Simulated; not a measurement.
# Hf, a composed functional: a self-consistent calculation at fixed positions

Program: an electronic-structure code (development build), plane waves with its own PAW datasets. The system is an isolated atom, molecule or cluster in a periodic box.

## Input

Lengths are in Å, energies in eV and positions fractional. Keys for the starting density, mixing and convergence are left out.

```yaml
crystal:
  lattice:
    - [11.041773, 0.0, 0.0]
    - [0.0, 11.089397, 0.0]
    - [0.0, 0.0, 11.113113]
  atoms:
    - { symbol: Hf, position: [0.5, 0.5, 0.5], spin: 2.0 }
kpoints:
  mp_grid: { grid: [1, 1, 1], shift: [0.0, 0.0, 0.0] }
magnetization:
  spin_polarized: true
scf:
  occupations: { method: methfessel_paxton, width: 0.0187 }
hamiltonian:
  pseudopotentials: { kind: paw }
  xc: { exchange: r2scan, correlation: pbesol }
basis:
  ecutwfc: 500
```

## Result

- Free energy: -15738.5023 eV per cell, -15738.5023 eV per atom (its zero depends on the PAW datasets)
- Energy extrapolated to zero smearing: -15738.5023 eV per cell
- Valence electrons: 26
- k-points at the start of the run: 1
- Spin: collinear
- Total spin moment of the cell: about 2.0 μB

Electrons near each atom are the smooth valence density's integral over a sphere (radii in Å: Hf 1.40). The spheres may overlap, only waves up to 11 Å⁻¹ are summed, and the values aren't ionic charges. The spin moments are the program's own, from other spheres that don't overlap.

| Atom | Electrons | Spin moment, μB |
|---|---|---|
| Hf 1 | 23.69 | 2.00 |

Long-wave Fourier components of the smooth valence density, as its integral over the cell times exp(-iG·r), in electrons:

| h k l | d, Å | Re | Im |
|---|---|---|---|
| 0 0 1 | 11.113 | -25.0 | 0.00 |
| 0 1 0 | 11.089 | -25.0 | 0.00 |
| 1 0 0 | 11.042 | -25.0 | 0.00 |
| 0 1 1 | 7.850 | 24.1 | 0.00 |
| 0 1 -1 | 7.850 | 24.1 | 0.00 |
| 1 0 1 | 7.833 | 24.1 | 0.00 |
| 1 0 -1 | 7.833 | 24.1 | 0.00 |
| 1 1 0 | 7.824 | 24.1 | 0.00 |
| 1 -1 0 | 7.824 | 24.1 | 0.00 |
| 1 1 1 | 6.398 | -23.2 | 0.00 |
| 1 1 -1 | 6.398 | -23.2 | 0.00 |
| 1 -1 1 | 6.398 | -23.2 | 0.00 |
| 1 -1 -1 | 6.398 | -23.2 | 0.00 |
| 0 0 2 | 5.557 | 22.5 | 0.00 |

This state isn't known to be the ground state.
